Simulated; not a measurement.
# Yb2Cl2O4H4, r2SCAN: a self-consistent calculation at fixed positions

Program: an electronic-structure code (development build), plane waves with its own PAW datasets. The cell is a known structure type with other elements put in, at an estimated volume. It was generated, and needn't be a real material.

## Input

Lengths are in Å, energies in eV and positions fractional. Keys for the starting density, mixing and convergence are left out.

```yaml
crystal:
  lattice:
    - [6.10954911, 0.0, 0.0]
    - [0.0, 3.5202589, 0.0]
    - [-1.75980516, 0.0, 6.21736344]
  atoms:
    - { symbol: Yb, position: [0.28161, 0.25, 0.10881] }
    - { symbol: Yb, position: [0.71839, 0.75, 0.89119] }
    - { symbol: Cl, position: [0.2296, 0.75, 0.4254] }
    - { symbol: Cl, position: [0.7704, 0.25, 0.5746] }
    - { symbol: O, position: [0.1051, 0.75, 0.9081] }
    - { symbol: O, position: [0.8949, 0.25, 0.0919] }
    - { symbol: H, position: [0.1292, 0.75, 0.7668] }
    - { symbol: H, position: [0.8708, 0.25, 0.2332] }
    - { symbol: O, position: [0.5447, 0.75, 0.1597] }
    - { symbol: O, position: [0.4553, 0.25, 0.8403] }
    - { symbol: H, position: [0.6506, 0.75, 0.3008] }
    - { symbol: H, position: [0.3494, 0.25, 0.6992] }
kpoints:
  mp_grid: { grid: [3, 5, 3], shift: [0.0, 0.5, 0.5] }
magnetization:
  spin_polarized: false
scf:
  occupations: { method: fermi_dirac }
  lower_state_search: standard
hamiltonian:
  pseudopotentials: { kind: paw }
  xc: r2scan
basis:
  ecutwfc: 500
```

## Result

- Free energy: -32130.4786 eV per cell, -2677.5399 eV per atom (its zero depends on the PAW datasets)
- Energy extrapolated to zero smearing: -32130.2050 eV per cell
- Valence electrons: 90
- k-points at the start of the run: 15
- Spin: not polarised

Electrons near each atom are the smooth valence density's integral over a sphere (radii in Å: Yb 1.40, Cl 1.28, O 0.95, H 0.66). The spheres may overlap, only waves up to 11 Å⁻¹ are summed, and the values aren't ionic charges.

| Atom | Electrons |
|---|---|
| Yb 1 | 22.03 |
| Yb 2 | 22.03 |
| Cl 3 | 6.27 |
| Cl 4 | 6.27 |
| O 5 | 5.94 |
| O 6 | 5.94 |
| H 7 | 1.06 |
| H 8 | 1.06 |
| O 9 | 5.93 |
| O 10 | 5.93 |
| H 11 | 1.06 |
| H 12 | 1.06 |

Long-wave Fourier components of the smooth valence density, as its integral over the cell times exp(-iG·r), in electrons:

| h k l | d, Å | Re | Im |
|---|---|---|---|
| 0 0 1 | 6.217 | 37.7 | 0.00 |
| 1 0 0 | 5.879 | -8.58 | 0.00 |
| 1 0 -1 | 5.006 | 16.1 | 0.00 |
| 1 0 1 | 3.788 | -24.1 | 0.00 |
| 1 0 -2 | 3.122 | 24.5 | 0.00 |
| 0 0 2 | 3.109 | 9.15 | 0.00 |
| 0 1 1 | 3.063 | -14.8 | 0.00 |
| 0 1 -1 | 3.063 | 14.8 | 0.00 |
| 1 1 0 | 3.020 | -22.0 | 0.00 |
| 1 -1 0 | 3.020 | 22.0 | 0.00 |
| 2 0 -1 | 2.991 | -19.1 | 0.00 |
| 2 0 0 | 2.939 | -26.9 | 0.00 |
| 1 1 -1 | 2.880 | -18.6 | 0.00 |
| 1 -1 -1 | 2.880 | 18.6 | 0.00 |

This state isn't known to be the ground state.
